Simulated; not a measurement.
# NdAl2Si2, PBE: a self-consistent calculation at fixed positions

Program: an electronic-structure code (development build), plane waves with its own PAW datasets. The cell is a known structure type with other elements put in, then strained and with its atoms displaced. It was generated, and needn't be a real material.

## Input

Lengths are in Å, energies in eV and positions fractional. Keys for the starting density, mixing and convergence are left out.

```yaml
crystal:
  lattice:
    - [4.305736, -0.012274, 0.00405]
    - [-2.163498, 3.635622, -0.014186]
    - [0.00648, -0.022467, 6.831033]
  atoms:
    - { symbol: Nd, position: [0.028776, 0.021163, 0.023598] }
    - { symbol: Al, position: [0.29816, 0.646862, 0.633243] }
    - { symbol: Al, position: [0.642424, 0.281261, 0.36591] }
    - { symbol: Si, position: [0.3121, 0.675421, 0.262708] }
    - { symbol: Si, position: [0.648001, 0.311642, 0.724662] }
kpoints:
  mp_grid: { grid: [5, 5, 3], shift: [0.5, 0.5, 0.0] }
magnetization:
  spin_polarized: false
scf:
  occupations: { method: fermi_dirac }
  lower_state_search: "off"
hamiltonian:
  pseudopotentials: { kind: paw }
  xc: pbe
basis:
  ecutwfc: 420
```

## Result

- Free energy: -9677.5272 eV per cell, -1935.5054 eV per atom (its zero depends on the PAW datasets)
- Energy extrapolated to zero smearing: -9677.2052 eV per cell
- Valence electrons: 28
- k-points at the start of the run: 38
- Spin: not polarised

Electrons near each atom are the smooth valence density's integral over a sphere (radii in Å: Nd 1.40, Al 1.40, Si 1.40). The spheres may overlap, only waves up to 11 Å⁻¹ are summed, and the values aren't ionic charges.

| Atom | Electrons |
|---|---|
| Nd 1 | 11.55 |
| Al 2 | 2.14 |
| Al 3 | 2.23 |
| Si 4 | 3.56 |
| Si 5 | 3.46 |

Long-wave Fourier components of the smooth valence density, as its integral over the cell times exp(-iG·r), in electrons:

| h k l | d, Å | Re | Im |
|---|---|---|---|
| 0 0 1 | 6.831 | 7.96 | -1.80 |
| 1 -1 0 | 3.713 | 4.85 | -0.55 |
| 1 0 0 | 3.694 | 5.39 | -1.89 |
| 0 1 0 | 3.629 | 5.83 | -1.31 |
| 0 0 2 | 3.416 | 4.08 | -2.51 |
| 1 -1 1 | 3.269 | 9.27 | -1.09 |
| 1 -1 -1 | 3.255 | 6.47 | 0.58 |
| 1 0 -1 | 3.252 | 9.27 | -0.13 |
| 1 0 1 | 3.247 | 5.84 | -2.48 |
| 0 1 -1 | 3.214 | 5.94 | 0.40 |
| 0 1 1 | 3.196 | 8.73 | -1.91 |
| 1 -1 2 | 2.520 | 5.41 | -1.66 |
| 1 0 -2 | 2.510 | 5.51 | 0.72 |
| 1 -1 -2 | 2.507 | 5.59 | 1.26 |

This state isn't known to be the ground state.
